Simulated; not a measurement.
# Yb2Cu2Si2, PBE: a self-consistent calculation at fixed positions

Program: an electronic-structure code (development build), plane waves with its own PAW datasets. The cell is strained, with displaced atoms. It was generated, and needn't be a real material.

## Input

Lengths are in Å, energies in eV and positions fractional. Keys for the starting density, mixing and convergence are left out.

```yaml
crystal:
  lattice:
    - [2.053627, 3.548387, 0.028065]
    - [-2.061831, 3.553124, 0.017068]
    - [0.019037, 0.045112, 7.197367]
  atoms:
    - { symbol: Yb, position: [0.05737, 0.876772, 0.022183] }
    - { symbol: Yb, position: [0.026334, 0.022065, 0.512117] }
    - { symbol: Cu, position: [0.325266, 0.348963, 0.254068] }
    - { symbol: Cu, position: [0.678536, 0.633206, 0.765122] }
    - { symbol: Si, position: [0.365705, 0.350478, 0.757046] }
    - { symbol: Si, position: [0.642797, 0.66763, 0.250997] }
kpoints:
  mp_grid: { grid: [5, 5, 3], shift: [0.0, 0.0, 0.5] }
magnetization:
  spin_polarized: true
scf:
  occupations: { method: fermi_dirac }
hamiltonian:
  pseudopotentials: { kind: paw }
  xc: pbe
basis:
  ecutwfc: 420
```

## Result

- Free energy: -42113.8480 eV per cell, -7018.9747 eV per atom (its zero depends on the PAW datasets)
- Energy extrapolated to zero smearing: -42113.7071 eV per cell
- Valence electrons: 94
- k-points at the start of the run: 38
- Spin: collinear, with every site's spin moment under 0.01 μB

Electrons near each atom are the smooth valence density's integral over a sphere (radii in Å: Yb 1.40, Cu 1.40, Si 1.40). The spheres may overlap, only waves up to 11 Å⁻¹ are summed, and the values aren't ionic charges.

| Atom | Electrons |
|---|---|
| Yb 1 | 22.25 |
| Yb 2 | 22.11 |
| Cu 3 | 18.92 |
| Cu 4 | 18.88 |
| Si 5 | 3.68 |
| Si 6 | 3.61 |

Long-wave Fourier components of the smooth valence density, as its integral over the cell times exp(-iG·r), in electrons:

| h k l | d, Å | Re | Im |
|---|---|---|---|
| 0 0 1 | 7.197 | 1.24 | -1.47 |
| 0 0 2 | 3.598 | 0.87 | -3.83 |
| 0 1 0 | 3.564 | 9.28 | 9.18 |
| 1 0 0 | 3.557 | 18.5 | -9.13 |
| 1 1 0 | 3.550 | 19.6 | 1.36 |
| 1 0 1 | 3.203 | -26.8 | -2.23 |
| 1 1 1 | 3.200 | 24.8 | 10.8 |
| 0 1 1 | 3.196 | -24.7 | 13.7 |
| 0 1 -1 | 3.192 | 13.6 | 17.3 |
| 1 0 -1 | 3.175 | 23.9 | -0.94 |
| 1 1 -1 | 3.168 | -27.0 | 9.70 |
| 1 0 2 | 2.544 | 36.6 | -14.7 |
| 1 1 2 | 2.543 | 40.8 | -5.48 |
| 0 1 2 | 2.534 | 42.8 | 1.64 |

This state isn't known to be the ground state.
